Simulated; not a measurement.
# O8Ni2N4Na2, PBE: a self-consistent calculation at fixed positions

Program: an electronic-structure code (development build), plane waves with its own PAW datasets. The cell is a crystal's, with a point defect. It was generated, and needn't be a real material.

## Input

Lengths are in Å, energies in eV and positions fractional. Keys for the starting density, mixing and convergence are left out.

```yaml
crystal:
  lattice:
    - [-3.895247, 5.266636, 0.054667]
    - [3.773444, -0.034788, 5.162098]
    - [3.586459, 5.04177, 0.102799]
  atoms:
    - { symbol: O, position: [0.910279, 0.084804, 0.407463] }
    - { symbol: O, position: [0.175549, 0.078241, 0.504272] }
    - { symbol: O, position: [0.518579, 0.927535, 0.171496] }
    - { symbol: O, position: [0.397396, 0.905087, 0.923025] }
    - { symbol: Ni, position: [0.23699, 0.489658, 0.258638] }
    - { symbol: O, position: [0.515716, 0.037202, 0.986497] }
    - { symbol: "N", position: [0.986068, 0.966708, 0.524343] }
    - { symbol: Na, position: [0.748134, 0.504812, 0.757251] }
    - { symbol: O, position: [0.800292, 0.476248, 0.397324] }
    - { symbol: O, position: [0.678226, 0.468839, 0.139491] }
    - { symbol: "N", position: [0.139436, 0.541319, 0.67324] }
    - { symbol: O, position: [0.403045, 0.539114, 0.785466] }
    - { symbol: Na, position: [0.517472, 0.017426, 0.49066] }
    - { symbol: Ni, position: [0.012661, 0.013745, 0.001588] }
    - { symbol: "N", position: [0.802313, 0.591652, 0.198209] }
    - { symbol: "N", position: [0.210234, 0.427625, 0.794292] }
kpoints:
  mp_grid: { grid: [4, 4, 4], shift: [0.0, 0.5, 0.0] }
magnetization:
  spin_polarized: false
scf:
  occupations: { method: fermi_dirac }
  lower_state_search: "off"
hamiltonian:
  pseudopotentials: { kind: paw }
  xc: pbe
basis:
  ecutwfc: 420
```

## Result

- Free energy: -20705.2568 eV per cell, -1294.0785 eV per atom (its zero depends on the PAW datasets)
- Energy extrapolated to zero smearing: -20705.0417 eV per cell
- Valence electrons: 122
- k-points at the start of the run: 32
- Spin: not polarised

Electrons near each atom are the smooth valence density's integral over a sphere (radii in Å: O 0.95, Ni 1.38, N 1.02, Na 1.40). The spheres may overlap, only waves up to 11 Å⁻¹ are summed, and the values aren't ionic charges.

| Atom | Electrons |
|---|---|
| O 1 | 6.09 |
| O 2 | 6.23 |
| O 3 | 6.40 |
| O 4 | 6.15 |
| Ni 5 | 16.95 |
| O 6 | 6.98 |
| N 7 | 6.75 |
| Na 8 | 8.55 |
| O 9 | 6.15 |
| O 10 | 6.21 |
| N 11 | 5.49 |
| O 12 | 6.15 |
| Na 13 | 8.44 |
| Ni 14 | 17.12 |
| N 15 | 6.68 |
| N 16 | 6.49 |

Long-wave Fourier components of the smooth valence density, as its integral over the cell times exp(-iG·r), in electrons:

| h k l | d, Å | Re | Im |
|---|---|---|---|
| 1 0 0 | 5.341 | 5.99 | -8.80 |
| 1 -1 0 | 5.309 | 5.12 | 8.10 |
| 0 1 1 | 5.168 | 5.03 | 8.07 |
| 1 0 1 | 5.145 | -2.15 | -2.88 |
| 0 1 0 | 5.136 | 0.24 | -2.14 |
| 0 0 1 | 5.041 | 6.87 | -10.8 |
| 1 -1 -1 | 3.736 | -1.21 | -2.69 |
| 1 1 1 | 3.693 | 16.6 | 0.06 |
| 1 -1 1 | 3.580 | 15.9 | 0.92 |
| 2 -1 0 | 3.113 | 66.5 | -1.30 |
| 2 0 1 | 3.067 | 11.2 | 7.53 |
| 1 -2 -1 | 3.042 | -0.02 | 1.93 |
| 2 -1 1 | 3.028 | 15.7 | -9.26 |
| 1 1 0 | 3.009 | 2.61 | -4.06 |

This state isn't known to be the ground state.
